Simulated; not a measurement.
# BSc2Si2, r2SCAN: a self-consistent calculation at fixed positions

Program: an electronic-structure code (development build), plane waves with its own PAW datasets. The cell is a known structure type with other elements put in, at an estimated volume, with no exact symmetry. It was generated, and needn't be a real material.

## Input

Lengths are in Å, energies in eV and positions fractional. Keys for the starting density, mixing and convergence are left out.

```yaml
crystal:
  lattice:
    - [-0.01177812, 3.73723717, -0.01748716]
    - [3.72440118, -0.01177812, -0.02150927]
    - [1.8908267, 1.8907913, -5.9406067]
  atoms:
    - { symbol: B, position: [0.984635, 0.016092, 0.001733] }
    - { symbol: Sc, position: [0.344726, 0.369283, 0.303775] }
    - { symbol: Sc, position: [0.671152, 0.66521, 0.697884] }
    - { symbol: Si, position: [0.164024, 0.152938, 0.707897] }
    - { symbol: Si, position: [0.866032, 0.854745, 0.260942] }
kpoints:
  mp_grid: { grid: [5, 5, 3], shift: [0.0, 0.0, 0.0] }
magnetization:
  spin_polarized: false
scf:
  occupations: { method: fermi_dirac, width: 0.1431 }
  lower_state_search: "off"
hamiltonian:
  pseudopotentials: { kind: paw }
  xc: r2scan
basis:
  ecutwfc: 500
```

## Result

- Free energy: -5713.8940 eV per cell, -1142.7788 eV per atom (its zero depends on the PAW datasets)
- Energy extrapolated to zero smearing: -5713.8265 eV per cell
- Valence electrons: 33
- k-points at the start of the run: 38
- Spin: not polarised

Electrons near each atom are the smooth valence density's integral over a sphere (radii in Å: B 1.15, Sc 1.40, Si 1.40). The spheres may overlap, only waves up to 11 Å⁻¹ are summed, and the values aren't ionic charges.

| Atom | Electrons |
|---|---|
| B 1 | 3.40 |
| Sc 2 | 9.73 |
| Sc 3 | 9.65 |
| Si 4 | 4.11 |
| Si 5 | 4.34 |

Long-wave Fourier components of the smooth valence density, as its integral over the cell times exp(-iG·r), in electrons:

| h k l | d, Å | Re | Im |
|---|---|---|---|
| 0 0 1 | 5.921 | -4.64 | -0.10 |
| 1 0 1 | 3.574 | -4.86 | 0.69 |
| 0 1 1 | 3.564 | -3.71 | 0.91 |
| 1 0 0 | 3.554 | -3.49 | 0.35 |
| 0 1 0 | 3.541 | -4.60 | 0.69 |
| 0 0 2 | 2.960 | -10.3 | -0.43 |
| 1 0 2 | 2.727 | 10.8 | -0.76 |
| 0 1 2 | 2.725 | 11.1 | -1.78 |
| 1 0 -1 | 2.701 | 11.1 | -0.05 |
| 0 1 -1 | 2.693 | 10.7 | -1.02 |
| 1 -1 0 | 2.646 | 13.7 | 0.77 |
| 1 1 1 | 2.630 | 13.5 | -1.84 |
| 1 -1 -1 | 2.417 | -3.47 | -0.02 |
| 1 1 2 | 2.417 | -1.90 | 0.40 |

This state isn't known to be the ground state.
